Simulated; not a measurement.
# Ru3Co, PBE: a self-consistent calculation at fixed positions

Program: an electronic-structure code (development build), plane waves with its own PAW datasets. The cell is a known structure type with other elements put in, then strained and with its atoms displaced. It was generated, and needn't be a real material.

## Input

Lengths are in Å, energies in eV and positions fractional. Keys for the starting density, mixing and convergence are left out.

```yaml
crystal:
  lattice:
    - [3.893566, -0.026027, 0.005856]
    - [-0.026027, 3.936229, -0.037469]
    - [0.005856, -0.037469, 3.815114]
  atoms:
    - { symbol: Ru, position: [0.936871, 0.505302, 0.53085] }
    - { symbol: Ru, position: [0.495233, 0.009669, 0.538077] }
    - { symbol: Ru, position: [0.445582, 0.508102, 0.976707] }
    - { symbol: Co, position: [0.996792, 0.950376, 0.915152] }
kpoints:
  mp_grid: { grid: [5, 5, 5], shift: [0.0, 0.5, 0.0] }
magnetization:
  spin_polarized: false
scf:
  occupations: { method: gaussian, width: 0.0713 }
  lower_state_search: "off"
hamiltonian:
  pseudopotentials: { kind: paw }
  xc: pbe
basis:
  ecutwfc: 420
```

## Result

- Free energy: -22760.3271 eV per cell, -5690.0818 eV per atom (its zero depends on the PAW datasets)
- Energy extrapolated to zero smearing: -22760.3204 eV per cell
- Valence electrons: 65
- k-points at the start of the run: 63
- Spin: not polarised

Electrons near each atom are the smooth valence density's integral over a sphere (radii in Å: Ru 1.40, Co 1.39). The spheres may overlap, only waves up to 11 Å⁻¹ are summed, and the values aren't ionic charges.

| Atom | Electrons |
|---|---|
| Ru 1 | 15.26 |
| Ru 2 | 15.24 |
| Ru 3 | 15.20 |
| Co 4 | 17.03 |

Long-wave Fourier components of the smooth valence density, as its integral over the cell times exp(-iG·r), in electrons:

| h k l | d, Å | Re | Im |
|---|---|---|---|
| 0 1 0 | 3.935 | 1.69 | 4.62 |
| 1 0 0 | 3.893 | 2.15 | 0.53 |
| 0 0 1 | 3.815 | 0.93 | 13.8 |
| 1 -1 0 | 2.786 | 2.80 | -4.61 |
| 0 1 -1 | 2.766 | 3.06 | -1.04 |
| 1 1 0 | 2.750 | 2.72 | 3.59 |
| 1 0 1 | 2.729 | 2.41 | -1.44 |
| 1 0 -1 | 2.721 | 2.98 | -10.1 |
| 0 1 1 | 2.713 | -0.61 | 8.68 |
| 1 -1 1 | 2.267 | 29.8 | 6.67 |
| 1 1 -1 | 2.243 | 29.5 | 3.93 |
| 1 -1 -1 | 2.233 | 25.5 | 0.18 |
| 1 1 1 | 2.219 | 25.9 | 10.1 |
| 0 2 0 | 1.968 | 24.3 | 3.88 |

This state isn't known to be the ground state.
